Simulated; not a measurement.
# O6Ti2Hg2, PBEsol +U: a self-consistent calculation at fixed positions

Program: an electronic-structure code (development build), plane waves with its own PAW datasets. The cell is disordered. It was generated, and needn't be a real material.

## Input

Lengths are in Å, energies in eV and positions fractional. Keys for the starting density, mixing and convergence are left out.

```yaml
crystal:
  lattice:
    - [4.730709, 0.15887, 0.434069]
    - [0.049578, 5.150353, -0.049256]
    - [-0.3024, -0.065292, 4.748879]
  atoms:
    - { symbol: O, position: [0.585654, 0.517024, 0.035328] }
    - { symbol: O, position: [0.348345, 0.529623, 0.558825] }
    - { symbol: O, position: [0.976817, 0.024997, 0.18586] }
    - { symbol: O, position: [0.748376, 0.268943, 0.473801] }
    - { symbol: O, position: [0.21688, 0.840515, 0.919068] }
    - { symbol: O, position: [0.971385, 0.222002, 0.756886] }
    - { symbol: Ti, position: [0.509349, 0.90958, 0.295307] }
    - { symbol: Ti, position: [0.062892, 0.474579, 0.165263] }
    - { symbol: Hg, position: [0.43715, 0.185843, 0.80332] }
    - { symbol: Hg, position: [0.800056, 0.789752, 0.772065] }
  symmetry: { detect: false, time_reversal: true }
kpoints:
  mp_grid: { grid: [4, 4, 4], shift: [0.5, 0.0, 0.5] }
magnetization:
  spin_polarized: true
scf:
  occupations: { method: fermi_dirac }
  lower_state_search: "off"
hamiltonian:
  pseudopotentials: { kind: paw }
  xc: pbesol
  hubbard:
    projectors: all-electron-ortho-atomic
    sites: [{ species: Ti, l: d, u: 6.73, j: 0.81 }]
basis:
  ecutwfc: 420
```

## Result

- Free energy: -35628.3026 eV per cell, -3562.8303 eV per atom (its zero depends on the PAW datasets)
- Energy extrapolated to zero smearing: -35628.2736 eV per cell
- Valence electrons: 100
- k-points at the start of the run: 32
- Spin: collinear
- Total spin moment of the cell: about 0.0 μB

Electrons near each atom are the smooth valence density's integral over a sphere (radii in Å: O 0.95, Ti 1.40, Hg 1.40). The spheres may overlap, only waves up to 11 Å⁻¹ are summed, and the values aren't ionic charges. The spin moments are the program's own, from other spheres that don't overlap.

| Atom | Electrons | Spin moment, μB |
|---|---|---|
| O 1 | 5.59 | -0.01 |
| O 2 | 5.48 | -0.04 |
| O 3 | 5.45 | 0.02 |
| O 4 | 5.44 | 0.03 |
| O 5 | 5.54 | -0.01 |
| O 6 | 5.47 | -0.05 |
| Ti 7 | 10.67 | -1.39 |
| Ti 8 | 10.62 | 1.42 |
| Hg 9 | 18.98 | 0.00 |
| Hg 10 | 18.78 | -0.01 |

Long-wave Fourier components of the smooth valence density, as its integral over the cell times exp(-iG·r), in electrons:

| h k l | d, Å | Re | Im |
|---|---|---|---|
| 0 1 0 | 5.145 | 6.96 | -0.81 |
| 0 0 1 | 4.756 | 11.7 | 17.2 |
| 1 0 0 | 4.747 | -6.89 | 6.34 |
| 1 1 0 | 3.566 | -13.8 | 8.87 |
| 0 1 -1 | 3.537 | -2.03 | -3.20 |
| 0 1 1 | 3.449 | 3.56 | 9.12 |
| 1 -1 0 | 3.417 | 3.22 | -1.02 |
| 1 0 1 | 3.409 | -1.48 | -9.61 |
| 1 0 -1 | 3.313 | 8.98 | 1.89 |
| 1 1 1 | 2.858 | -17.6 | -8.30 |
| 1 1 -1 | 2.847 | 8.75 | 6.31 |
| 1 -1 1 | 2.825 | 20.6 | 7.38 |
| 1 -1 -1 | 2.727 | -10.0 | -26.4 |
| 0 2 0 | 2.572 | -5.79 | 4.79 |

This state isn't known to be the ground state.
